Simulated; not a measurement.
# TeBSc3, PBE: a self-consistent calculation at fixed positions

Program: an electronic-structure code (development build), plane waves with its own PAW datasets. The cell is a known structure type with other elements put in, then strained and with its atoms displaced. It was generated, and needn't be a real material.

## Input

Lengths are in Å, energies in eV and positions fractional. Keys for the starting density, mixing and convergence are left out.

```yaml
crystal:
  lattice:
    - [4.741186, -3.7e-05, 0.000166]
    - [-3.7e-05, 4.741825, -5.9e-05]
    - [0.000166, -5.9e-05, 4.742035]
  atoms:
    - { symbol: Te, position: [0.951937, 0.022003, 0.963153] }
    - { symbol: B, position: [0.477719, 0.541234, 0.522274] }
    - { symbol: Sc, position: [0.994615, 0.524446, 0.512428] }
    - { symbol: Sc, position: [0.461607, 2.1e-05, 0.441319] }
    - { symbol: Sc, position: [0.504128, 0.492243, 0.057009] }
kpoints:
  mp_grid: { grid: [4, 4, 4], shift: [0.0, 0.0, 0.0] }
magnetization:
  spin_polarized: false
scf:
  occupations: { method: fermi_dirac }
  lower_state_search: "off"
hamiltonian:
  pseudopotentials: { kind: paw }
  xc: pbe
basis:
  ecutwfc: 420
```

## Result

- Free energy: -13545.4717 eV per cell, -2709.0943 eV per atom (its zero depends on the PAW datasets)
- Energy extrapolated to zero smearing: -13545.3978 eV per cell
- Valence electrons: 52
- k-points at the start of the run: 36
- Spin: not polarised

Electrons near each atom are the smooth valence density's integral over a sphere (radii in Å: Te 1.40, B 1.15, Sc 1.40). The spheres may overlap, only waves up to 11 Å⁻¹ are summed, and the values aren't ionic charges.

| Atom | Electrons |
|---|---|
| Te 1 | 14.08 |
| B 2 | 2.87 |
| Sc 3 | 9.59 |
| Sc 4 | 9.63 |
| Sc 5 | 9.64 |

Long-wave Fourier components of the smooth valence density, as its integral over the cell times exp(-iG·r), in electrons:

| h k l | d, Å | Re | Im |
|---|---|---|---|
| 0 0 1 | 4.742 | 1.39 | -2.19 |
| 0 1 0 | 4.742 | 1.71 | -0.21 |
| 1 0 0 | 4.741 | 1.31 | 1.88 |
| 0 1 -1 | 3.353 | 5.55 | -4.75 |
| 0 1 1 | 3.353 | 5.65 | -1.72 |
| 1 0 1 | 3.353 | 3.06 | 12.2 |
| 1 -1 0 | 3.353 | 4.39 | 1.65 |
| 1 1 0 | 3.353 | 5.34 | 0.79 |
| 1 0 -1 | 3.353 | 5.48 | -2.72 |
| 1 -1 1 | 2.738 | 21.4 | 6.48 |
| 1 1 1 | 2.738 | 22.7 | 3.87 |
| 1 1 -1 | 2.738 | 24.3 | 0.61 |
| 1 -1 -1 | 2.737 | 24.3 | 3.56 |
| 0 0 2 | 2.371 | 20.0 | 2.59 |

This state isn't known to be the ground state.
